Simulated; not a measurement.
# CsHg3As3, r2SCAN: a self-consistent calculation at fixed positions

Program: an electronic-structure code (development build), plane waves with its own PAW datasets. The cell is a crystal's, with a point defect. It was generated, and needn't be a real material.

## Input

Lengths are in Å, energies in eV and positions fractional. Keys for the starting density, mixing and convergence are left out.

```yaml
crystal:
  lattice:
    - [4.493942, 0.041088, 0.020778]
    - [0.041088, 4.578675, 0.051442]
    - [0.049819, 0.123339, 11.109046]
  atoms:
    - { symbol: Cs, position: [0.01972, 0.001307, 0.481551] }
    - { symbol: Hg, position: [0.50737, 0.003754, 0.161727] }
    - { symbol: Hg, position: [0.986652, 0.530309, 0.840724] }
    - { symbol: Hg, position: [0.500014, 0.968521, 0.834432] }
    - { symbol: As, position: [0.524077, 0.472258, 0.302581] }
    - { symbol: As, position: [0.527458, 0.550224, 0.695742] }
    - { symbol: As, position: [0.990695, 0.013714, 0.999349] }
kpoints:
  mp_grid: { grid: [4, 4, 2], shift: [0.0, 0.0, 0.0] }
magnetization:
  spin_polarized: false
scf:
  occupations: { method: fermi_dirac }
  lower_state_search: "off"
hamiltonian:
  pseudopotentials: { kind: paw }
  xc: r2scan
basis:
  ecutwfc: 500
```

## Result

- Free energy: -61761.8913 eV per cell, -8823.1273 eV per atom (its zero depends on the PAW datasets)
- Energy extrapolated to zero smearing: -61761.7986 eV per cell
- Valence electrons: 114
- k-points at the start of the run: 20
- Spin: not polarised

Electrons near each atom are the smooth valence density's integral over a sphere (radii in Å: Cs 1.40, Hg 1.40, As 1.40). The spheres may overlap, only waves up to 11 Å⁻¹ are summed, and the values aren't ionic charges.

| Atom | Electrons |
|---|---|
| Cs 1 | 6.68 |
| Hg 2 | 18.50 |
| Hg 3 | 18.57 |
| Hg 4 | 18.60 |
| As 5 | 13.76 |
| As 6 | 13.99 |
| As 7 | 13.82 |

Long-wave Fourier components of the smooth valence density, as its integral over the cell times exp(-iG·r), in electrons:

| h k l | d, Å | Re | Im |
|---|---|---|---|
| 0 0 1 | 11.107 | 27.1 | 15.4 |
| 0 0 2 | 5.553 | -24.7 | 16.5 |
| 0 1 0 | 4.577 | 9.51 | 6.41 |
| 1 0 0 | 4.493 | -22.8 | 6.11 |
| 0 1 1 | 4.266 | 11.5 | -11.6 |
| 0 1 -1 | 4.199 | 33.2 | 14.2 |
| 1 0 1 | 4.178 | 6.54 | 13.4 |
| 1 0 -1 | 4.153 | 8.15 | -11.1 |
| 0 0 3 | 3.702 | -16.7 | -0.05 |
| 0 1 2 | 3.571 | 22.8 | -16.7 |
| 1 0 2 | 3.508 | 38.8 | 10.8 |
| 0 1 -2 | 3.494 | 25.9 | 7.65 |
| 1 0 -2 | 3.478 | 39.0 | -17.4 |
| 1 1 0 | 3.236 | -5.66 | -5.73 |

This state isn't known to be the ground state.
